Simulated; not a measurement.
# CsCl, r2SCAN: a self-consistent calculation at fixed positions

Program: an electronic-structure code (development build), plane waves with its own PAW datasets. The cell matches entry 9009743 of the Crystallography Open Database, at 0.992 times its volume per atom.

## Input

Lengths are in Å, energies in eV and positions fractional. Keys for the starting density, mixing and convergence are left out.

```yaml
crystal:
  lattice:
    - [4.104375, 0.0, 0.0]
    - [0.0, 4.104375, 0.0]
    - [0.0, 0.0, 4.104375]
  atoms:
    - { symbol: Cs, position: [0.0, 0.0, 0.0] }
    - { symbol: Cl, position: [0.5, 0.5, 0.5] }
kpoints:
  mp_grid: { grid: [5, 5, 5], shift: [0.5, 0.5, 0.5] }
magnetization:
  spin_polarized: false
scf:
  occupations: { method: fermi_dirac }
  lower_state_search: "off"
hamiltonian:
  pseudopotentials: { kind: paw }
  xc: r2scan
basis:
  ecutwfc: 500
```

## Result

- Free energy: -6773.9359 eV per cell, -3386.9679 eV per atom (its zero depends on the PAW datasets)
- Energy extrapolated to zero smearing: -6773.9359 eV per cell
- Valence electrons: 16
- k-points at the start of the run: 10
- Spin: not polarised

Electrons near each atom are the smooth valence density's integral over a sphere (radii in Å: Cs 1.40, Cl 1.28). The spheres may overlap, only waves up to 11 Å⁻¹ are summed, and the values aren't ionic charges.

| Atom | Electrons |
|---|---|
| Cs 1 | 6.69 |
| Cl 2 | 6.22 |

Long-wave Fourier components of the smooth valence density, as its integral over the cell times exp(-iG·r), in electrons:

| h k l | d, Å | Re | Im |
|---|---|---|---|
| 0 0 1 | 4.104 | -0.22 | 0.00 |
| 0 1 0 | 4.104 | -0.22 | 0.00 |
| 1 0 0 | 4.104 | -0.22 | 0.00 |
| 0 1 1 | 2.902 | 6.16 | 0.00 |
| 0 1 -1 | 2.902 | 6.16 | 0.00 |
| 1 0 1 | 2.902 | 6.16 | 0.00 |
| 1 0 -1 | 2.902 | 6.16 | 0.00 |
| 1 1 0 | 2.902 | 6.16 | 0.00 |
| 1 -1 0 | 2.902 | 6.16 | 0.00 |
| 1 1 1 | 2.370 | -0.67 | 0.00 |
| 1 1 -1 | 2.370 | -0.67 | 0.00 |
| 1 -1 1 | 2.370 | -0.67 | 0.00 |
| 1 -1 -1 | 2.370 | -0.67 | 0.00 |
| 0 0 2 | 2.052 | 2.19 | 0.00 |

This state isn't known to be the ground state.
